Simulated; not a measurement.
# Ni2O2, PBE: a self-consistent calculation at fixed positions

Program: an electronic-structure code (development build), plane waves with its own PAW datasets. The cell is a known structure type with other elements put in, at an estimated volume, with no exact symmetry. It was generated, and needn't be a real material.

## Input

Lengths are in Å, energies in eV and positions fractional. Keys for the starting density, mixing and convergence are left out.

```yaml
crystal:
  lattice:
    - [-0.053784, 2.090337, 2.022483]
    - [4.194108, -0.085708, 4.023106]
    - [2.057593, 2.039946, -0.003393]
  atoms:
    - { symbol: Ni, position: [0.4912, 0.2673485, 0.475434], spin: 1.11, spin_axis: [0.74337, 0.33464, -0.57915] }
    - { symbol: O, position: [0.996489, 0.453621, 0.021234] }
    - { symbol: Ni, position: [0.4912, 0.7673485, 0.475434], spin: 1.11, spin_axis: [0.67819, 0.63317, 0.37302] }
    - { symbol: O, position: [0.996489, 0.953621, 0.021234] }
kpoints:
  mp_grid: { grid: [7, 4, 8], shift: [0.0, 0.5, 0.5] }
magnetization:
  noncollinear: true
  spin_orbit: false
scf:
  occupations: { method: fermi_dirac }
hamiltonian:
  pseudopotentials: { kind: paw }
  xc: pbe
basis:
  ecutwfc: 420
```

## Result

The moments were held by a constraint that the input above leaves out: spin_locking {"lock_directions": true}.

- Free energy: -12810.8592 eV per cell, -3202.7148 eV per atom (its zero depends on the PAW datasets)
- Energy extrapolated to zero smearing: -12810.8412 eV per cell
- Valence electrons: 48
- k-points at the start of the run: 112
- Spin: spinor wavefunctions
- Total spin moment of the cell: about (2.6, 1.8, -0.4) μB

Electrons near each atom are the smooth valence density's integral over a sphere (radii in Å: Ni 1.38, O 0.95). The spheres may overlap, only waves up to 11 Å⁻¹ are summed, and the values aren't ionic charges. The spin moments are the program's own, under a smooth weight round each atom that overlaps its neighbours', so an atom can show some of a neighbour's spin and they needn't add up to the total.

| Atom | Electrons | Spin moment (x, y, z), μB |
|---|---|---|
| Ni 1 | 18.13 | 1.09, 0.50, -0.83 |
| O 2 | 5.76 | 0.42, 0.23, -0.21 |
| Ni 3 | 18.13 | 1.00, 0.93, 0.52 |
| O 4 | 5.76 | 0.40, 0.33, 0.09 |

Long-wave Fourier components of the smooth valence density, as its integral over the cell times exp(-iG·r), in electrons:

| h k l | d, Å | Re | Im |
|---|---|---|---|
| 1 0 0 | 2.432 | -16.6 | -1.18 |
| 0 2 0 | 2.414 | -17.2 | 9.38 |
| 0 0 1 | 2.357 | -16.1 | -4.64 |
| 1 2 1 | 2.351 | -17.1 | 3.56 |
| 0 2 1 | 2.103 | 27.6 | 1.37 |
| 1 0 1 | 2.085 | 27.5 | 3.83 |
| 1 2 0 | 2.019 | 25.9 | -0.01 |
| 1 -2 0 | 1.515 | 18.4 | 2.35 |
| 1 0 -1 | 1.461 | 18.6 | -0.98 |
| 2 2 1 | 1.453 | 18.1 | 2.30 |
| 1 4 1 | 1.451 | 16.3 | -0.51 |
| 1 2 2 | 1.449 | 18.0 | 3.29 |
| 0 2 -1 | 1.448 | 16.5 | -3.31 |
| 1 -2 -1 | 1.281 | -10.3 | -2.43 |
